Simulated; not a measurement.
# Ca8Ge4, r2SCAN: a self-consistent calculation at fixed positions

Program: an electronic-structure code (development build), plane waves with its own PAW datasets. The cell is a known structure type with other elements put in, at an estimated volume. It was generated, and needn't be a real material.

## Input

Lengths are in Å, energies in eV and positions fractional. Keys for the starting density, mixing and convergence are left out.

```yaml
crystal:
  lattice:
    - [7.502892, 0.0, 0.0]
    - [0.0, 4.840791, 0.0]
    - [0.0, 0.0, 8.977917]
  atoms:
    - { symbol: Ca, position: [0.0196, 0.25, 0.6863] }
    - { symbol: Ca, position: [0.4804, 0.75, 0.1863] }
    - { symbol: Ca, position: [0.5196, 0.25, 0.8137] }
    - { symbol: Ca, position: [0.9804, 0.75, 0.3137] }
    - { symbol: Ge, position: [0.247, 0.25, 0.404] }
    - { symbol: Ge, position: [0.253, 0.75, 0.904] }
    - { symbol: Ge, position: [0.747, 0.25, 0.096] }
    - { symbol: Ge, position: [0.753, 0.75, 0.596] }
    - { symbol: Ca, position: [0.1545, 0.25, 0.0791] }
    - { symbol: Ca, position: [0.3455, 0.75, 0.5791] }
    - { symbol: Ca, position: [0.6545, 0.25, 0.4209] }
    - { symbol: Ca, position: [0.8455, 0.75, 0.9209] }
kpoints:
  mp_grid: { grid: [3, 4, 2], shift: [0.5, 0.0, 0.5] }
magnetization:
  spin_polarized: false
scf:
  occupations: { method: fermi_dirac }
  lower_state_search: "off"
hamiltonian:
  pseudopotentials: { kind: paw }
  xc: r2scan
basis:
  ecutwfc: 500
```

## Result

- Free energy: -31793.6058 eV per cell, -2649.4671 eV per atom (its zero depends on the PAW datasets)
- Energy extrapolated to zero smearing: -31793.6038 eV per cell
- Valence electrons: 136
- k-points at the start of the run: 6
- Spin: not polarised

Electrons near each atom are the smooth valence density's integral over a sphere (radii in Å: Ca 1.40, Ge 1.40). The spheres may overlap, only waves up to 11 Å⁻¹ are summed, and the values aren't ionic charges.

| Atom | Electrons |
|---|---|
| Ca 1 | 8.40 |
| Ca 2 | 8.40 |
| Ca 3 | 8.40 |
| Ca 4 | 8.40 |
| Ge 5 | 13.00 |
| Ge 6 | 13.00 |
| Ge 7 | 13.00 |
| Ge 8 | 13.00 |
| Ca 9 | 8.48 |
| Ca 10 | 8.48 |
| Ca 11 | 8.48 |
| Ca 12 | 8.48 |

Long-wave Fourier components of the smooth valence density, as its integral over the cell times exp(-iG·r), in electrons:

| h k l | d, Å | Re | Im |
|---|---|---|---|
| 1 0 1 | 5.757 | 2.82 | 0.00 |
| 1 0 -1 | 5.757 | 2.82 | 0.00 |
| 0 0 2 | 4.489 | 12.6 | 0.00 |
| 0 1 1 | 4.261 | -13.9 | 0.00 |
| 0 1 -1 | 4.261 | 13.9 | 0.00 |
| 1 0 2 | 3.852 | 20.9 | 0.00 |
| 1 0 -2 | 3.852 | -20.9 | 0.00 |
| 2 0 0 | 3.751 | -28.1 | 0.00 |
| 1 1 1 | 3.705 | 18.4 | 0.00 |
| 1 1 -1 | 3.705 | 18.4 | 0.00 |
| 1 -1 1 | 3.705 | -18.4 | 0.00 |
| 1 -1 -1 | 3.705 | -18.4 | 0.00 |
| 2 0 1 | 3.461 | -6.37 | 0.00 |
| 2 0 -1 | 3.461 | 6.37 | 0.00 |

This state isn't known to be the ground state.
